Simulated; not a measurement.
# IrYb, RPBE: a self-consistent calculation at fixed positions

Program: an electronic-structure code (development build), plane waves with its own PAW datasets. The cell is strained, with displaced atoms. It was generated, and needn't be a real material.

## Input

Lengths are in Å, energies in eV and positions fractional. Keys for the starting density, mixing and convergence are left out.

```yaml
crystal:
  lattice:
    - [3.379139, -0.007207, 0.025488]
    - [-0.007207, 3.446474, 0.005094]
    - [0.025488, 0.005094, 3.423608]
  atoms:
    - { symbol: Ir, position: [0.527897, 0.536011, 0.541885], spin: 1, spin_axis: [0.00744, 0.00149, 0.99997] }
    - { symbol: Yb, position: [0.009442, 0.956551, 0.988294], spin: -1, spin_axis: [0.00744, 0.00149, 0.99997] }
kpoints:
  mp_grid: { grid: [5, 5, 5], shift: [0.0, 0.5, 0.5] }
magnetization:
  noncollinear: true
  spin_orbit: false
scf:
  occupations: { method: fermi_dirac }
hamiltonian:
  pseudopotentials: { kind: paw }
  xc: rpbe
basis:
  ecutwfc: 420
```

## Result

- Free energy: -25756.4600 eV per cell, -12878.2300 eV per atom (its zero depends on the PAW datasets)
- Energy extrapolated to zero smearing: -25756.3760 eV per cell
- Valence electrons: 41
- k-points at the start of the run: 63
- Spin: spinor wavefunctions
- Total spin moment of the cell: about (0.0, 0.0, -0.3) μB

Electrons near each atom are the smooth valence density's integral over a sphere (radii in Å: Ir 1.40, Yb 1.40). The spheres may overlap, only waves up to 11 Å⁻¹ are summed, and the values aren't ionic charges. The spin moments are the program's own, under a smooth weight round each atom that overlaps its neighbours', so an atom can show some of a neighbour's spin and they needn't add up to the total.

| Atom | Electrons | Spin moment (x, y, z), μB |
|---|---|---|
| Ir 1 | 15.92 | 0.00, 0.00, -0.02 |
| Yb 2 | 22.25 | 0.00, 0.00, -0.32 |

Long-wave Fourier components of the smooth valence density, as its integral over the cell times exp(-iG·r), in electrons:

| h k l | d, Å | Re | Im |
|---|---|---|---|
| 0 1 0 | 3.446 | 6.04 | 7.37 |
| 0 0 1 | 3.423 | 6.73 | 4.26 |
| 1 0 0 | 3.379 | 6.60 | 0.90 |
| 0 1 1 | 2.432 | 20.2 | 1.11 |
| 0 1 -1 | 2.425 | 21.7 | 3.09 |
| 1 0 1 | 2.423 | 21.1 | -3.09 |
| 1 -1 0 | 2.418 | 21.0 | -4.19 |
| 1 1 0 | 2.408 | 20.8 | -0.03 |
| 1 0 -1 | 2.387 | 21.4 | -1.17 |
| 1 -1 1 | 1.983 | 5.92 | -1.84 |
| 1 1 1 | 1.981 | 6.91 | 6.74 |
| 1 -1 -1 | 1.967 | 5.50 | -6.28 |
| 1 1 -1 | 1.958 | 6.10 | 2.36 |
| 0 2 0 | 1.723 | 12.2 | 3.28 |

This state isn't known to be the ground state.
